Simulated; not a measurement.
# AlBiO4, PBE: a self-consistent calculation at fixed positions

Program: an electronic-structure code (development build), plane waves with its own PAW datasets. The cell is a known structure type with other elements put in, then strained and with its atoms displaced. It was generated, and needn't be a real material.

## Input

Lengths are in Å, energies in eV and positions fractional. Keys for the starting density, mixing and convergence are left out.

```yaml
crystal:
  lattice:
    - [-2.612401, 2.539901, 3.522174]
    - [2.572911, -2.581604, 3.523807]
    - [2.62686, 2.596063, -3.552948]
  atoms:
    - { symbol: Al, position: [0.993471, 0.999543, 0.990285] }
    - { symbol: Bi, position: [0.277548, 0.746333, 0.495256] }
    - { symbol: O, position: [0.391229, 0.341114, 0.521617] }
    - { symbol: O, position: [0.656505, 0.155041, 0.036447] }
    - { symbol: O, position: [0.834336, 0.860404, 0.49214] }
    - { symbol: O, position: [0.115195, 0.611454, 0.983993] }
kpoints:
  mp_grid: { grid: [4, 4, 5], shift: [0.5, 0.0, 0.0] }
magnetization:
  spin_polarized: false
scf:
  occupations: { method: fermi_dirac }
  lower_state_search: "off"
hamiltonian:
  pseudopotentials: { kind: paw }
  xc: pbe
basis:
  ecutwfc: 420
```

## Result

- Free energy: -15199.4961 eV per cell, -2533.2494 eV per atom (its zero depends on the PAW datasets)
- Energy extrapolated to zero smearing: -15199.4871 eV per cell
- Valence electrons: 42
- k-points at the start of the run: 40
- Spin: not polarised

Electrons near each atom are the smooth valence density's integral over a sphere (radii in Å: Al 1.40, Bi 1.40, O 0.95). The spheres may overlap, only waves up to 11 Å⁻¹ are summed, and the values aren't ionic charges.

| Atom | Electrons |
|---|---|
| Al 1 | 2.41 |
| Bi 2 | 12.80 |
| O 3 | 5.47 |
| O 4 | 5.51 |
| O 5 | 5.48 |
| O 6 | 5.54 |

Long-wave Fourier components of the smooth valence density, as its integral over the cell times exp(-iG·r), in electrons:

| h k l | d, Å | Re | Im |
|---|---|---|---|
| 1 0 -1 | 4.206 | 3.49 | 9.09 |
| 0 1 -1 | 4.174 | -0.20 | -9.05 |
| 0 1 0 | 4.161 | 0.21 | 8.74 |
| 1 0 0 | 4.127 | -1.15 | -7.70 |
| 0 0 1 | 3.664 | -8.58 | -0.41 |
| 1 -1 0 | 3.644 | -8.55 | 1.30 |
| 1 1 -1 | 3.523 | -5.00 | 1.88 |
| 1 -1 -1 | 2.600 | -9.14 | -1.62 |
| 1 -1 1 | 2.568 | -8.68 | 0.47 |
| 1 1 -2 | 2.560 | 4.15 | 14.0 |
| 0 2 -1 | 2.533 | 9.01 | -14.8 |
| 2 0 -1 | 2.532 | 7.16 | -17.4 |
| 1 1 0 | 2.519 | 5.71 | 14.0 |
| 1 0 -2 | 2.218 | -1.99 | -6.06 |

This state isn't known to be the ground state.
